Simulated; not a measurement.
# LuFe2Pt4, a composed functional: a self-consistent calculation at fixed positions

Program: an electronic-structure code (development build), plane waves with its own PAW datasets. The cell is a known structure type with other elements put in, at an estimated volume. It was generated, and needn't be a real material.

## Input

Lengths are in Å, energies in eV and positions fractional. Keys for the starting density, mixing and convergence are left out.

```yaml
crystal:
  lattice:
    - [3.872443, 0.0, 0.0]
    - [-1.936221, 3.353637, 0.0]
    - [0.0, -2.235754, 9.484334]
  atoms:
    - { symbol: Lu, position: [0.0, 0.0, 0.0] }
    - { symbol: Fe, position: [0.21518, 0.43036, 0.64554] }
    - { symbol: Fe, position: [0.78482, 0.56964, 0.35446] }
    - { symbol: Pt, position: [0.1281, 0.2562, 0.3843] }
    - { symbol: Pt, position: [0.8719, 0.7438, 0.6157] }
    - { symbol: Pt, position: [0.2926, 0.5852, 0.8778] }
    - { symbol: Pt, position: [0.7074, 0.4148, 0.1222] }
kpoints:
  mp_grid: { grid: [4, 4, 1], shift: [0, 0, 0] }
magnetization:
  spin_polarized: false
scf:
  occupations: { method: fermi_dirac, width: 0.0139 }
hamiltonian:
  pseudopotentials: { kind: paw }
  xc:
    exchange: pbe
    correlation: pbe
    exx: { coeff: 0.307, omega: 0.288 }
basis:
  ecutwfc: 420
```

## Result

The hybrid ran on the mesh above. Its free energy and density were then corrected to a 5×6×2 mesh, by adding the change that a PBE run showed between the two meshes.

- Free energy: -73783.3284 eV per cell, -10540.4755 eV per atom (its zero depends on the PAW datasets)
- Valence electrons: 129
- k-points at the start of the run: 7
- Spin: not polarised

Electrons near each atom are the smooth valence density's integral over a sphere (radii in Å: Lu 1.40, Fe 1.40, Pt 1.40). The spheres may overlap, only waves up to 11 Å⁻¹ are summed, and the values aren't ionic charges.

| Atom | Electrons |
|---|---|
| Lu 1 | 23.65 |
| Fe 2 | 16.71 |
| Fe 3 | 16.71 |
| Pt 4 | 17.27 |
| Pt 5 | 17.27 |
| Pt 6 | 17.40 |
| Pt 7 | 17.40 |

Long-wave Fourier components of the smooth valence density, as its integral over the cell times exp(-iG·r), in electrons:

| h k l | d, Å | Re | Im |
|---|---|---|---|
| 0 0 1 | 9.484 | 4.16 | 0.00 |
| 0 0 2 | 4.742 | 18.4 | 0.00 |
| 0 1 -1 | 3.331 | 33.5 | 0.00 |
| 1 0 0 | 3.331 | 33.5 | 0.00 |
| 1 -1 0 | 3.331 | 33.5 | 0.00 |
| 0 1 0 | 3.264 | -24.7 | 0.00 |
| 1 -1 1 | 3.264 | -24.7 | 0.00 |
| 1 0 -1 | 3.264 | -24.7 | 0.00 |
| 0 0 3 | 3.161 | 37.2 | 0.00 |
| 0 1 -2 | 3.033 | 20.8 | 0.00 |
| 1 0 1 | 3.033 | 20.7 | 0.00 |
| 1 -1 -1 | 3.033 | 20.8 | 0.00 |
| 0 1 1 | 2.889 | 3.00 | 0.00 |
| 1 0 -2 | 2.889 | 2.97 | 0.00 |

This state isn't known to be the ground state.
